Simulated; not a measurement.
# BiCd2Ca2S4, PBE with spin-orbit coupling: a self-consistent calculation at fixed positions

Program: an electronic-structure code (development build), plane waves with its own PAW datasets. The cell is a crystal's, with a point defect. It was generated, and needn't be a real material.

## Input

Lengths are in Å, energies in eV and positions fractional. Keys for the starting density, mixing and convergence are left out.

```yaml
crystal:
  lattice:
    - [0.047495, 3.9661, -0.007514]
    - [6.306435, -1.906237, -0.020069]
    - [0.209791, 0.020066, -9.36404]
  atoms:
    - { symbol: Bi, position: [0.316332, 0.569386, 0.306843] }
    - { symbol: Cd, position: [0.019976, 0.017388, 0.506353] }
    - { symbol: Cd, position: [0.987086, 0.003283, 0.008693] }
    - { symbol: Ca, position: [0.611653, 0.266336, 0.063069] }
    - { symbol: Ca, position: [0.387874, 0.746637, 0.92442] }
    - { symbol: S, position: [0.915715, 0.841813, 0.253873] }
    - { symbol: S, position: [0.055412, 0.156168, 0.743937] }
    - { symbol: S, position: [0.355421, 0.721081, 0.558408] }
    - { symbol: S, position: [0.687554, 0.285064, 0.465119] }
kpoints:
  mp_grid: { grid: [5, 3, 2], shift: [0.0, 0.5, 0.0] }
magnetization:
  noncollinear: true
  spin_orbit: true
scf:
  occupations: { method: fermi_dirac }
hamiltonian:
  pseudopotentials: { kind: paw_fr }
  xc: pbe
total_charge: 1
basis:
  ecutwfc: 420
```

## Result

- Free energy: -36201.4841 eV per cell, -4022.3871 eV per atom (its zero depends on the PAW datasets)
- Energy extrapolated to zero smearing: -36201.3954 eV per cell
- Valence electrons: 98
- k-points at the start of the run: 16
- Spin: spinor wavefunctions, with every site's spin moment under 0.01 μB

Electrons near each atom are the smooth valence density's integral over a sphere (radii in Å: Bi 1.40, Cd 1.40, Ca 1.40, S 1.32). The spheres may overlap, only waves up to 11 Å⁻¹ are summed, and the values aren't ionic charges.

| Atom | Electrons |
|---|---|
| Bi 1 | 12.76 |
| Cd 2 | 18.75 |
| Cd 3 | 19.04 |
| Ca 4 | 8.47 |
| Ca 5 | 8.42 |
| S 6 | 5.28 |
| S 7 | 5.06 |
| S 8 | 5.12 |
| S 9 | 5.10 |

Long-wave Fourier components of the smooth valence density, as its integral over the cell times exp(-iG·r), in electrons:

| h k l | d, Å | Re | Im |
|---|---|---|---|
| 0 0 1 | 9.363 | 0.68 | -11.7 |
| 0 1 0 | 6.327 | 27.1 | 2.94 |
| 0 1 1 | 5.307 | 8.08 | 9.71 |
| 0 1 -1 | 5.180 | 1.42 | -10.1 |
| 0 0 2 | 4.682 | 32.8 | 3.57 |
| 0 1 2 | 3.811 | 22.3 | -14.3 |
| 1 0 0 | 3.810 | 19.4 | -8.42 |
| 1 -1 0 | 3.758 | 23.1 | 11.7 |
| 0 1 -2 | 3.717 | 40.3 | 1.70 |
| 1 0 1 | 3.543 | -4.26 | 8.17 |
| 1 0 -1 | 3.515 | -4.35 | 2.75 |
| 1 -1 -1 | 3.493 | -2.06 | -1.30 |
| 1 -1 1 | 3.482 | -2.40 | -3.22 |
| 0 2 0 | 3.163 | 14.0 | -8.75 |

This state isn't known to be the ground state.
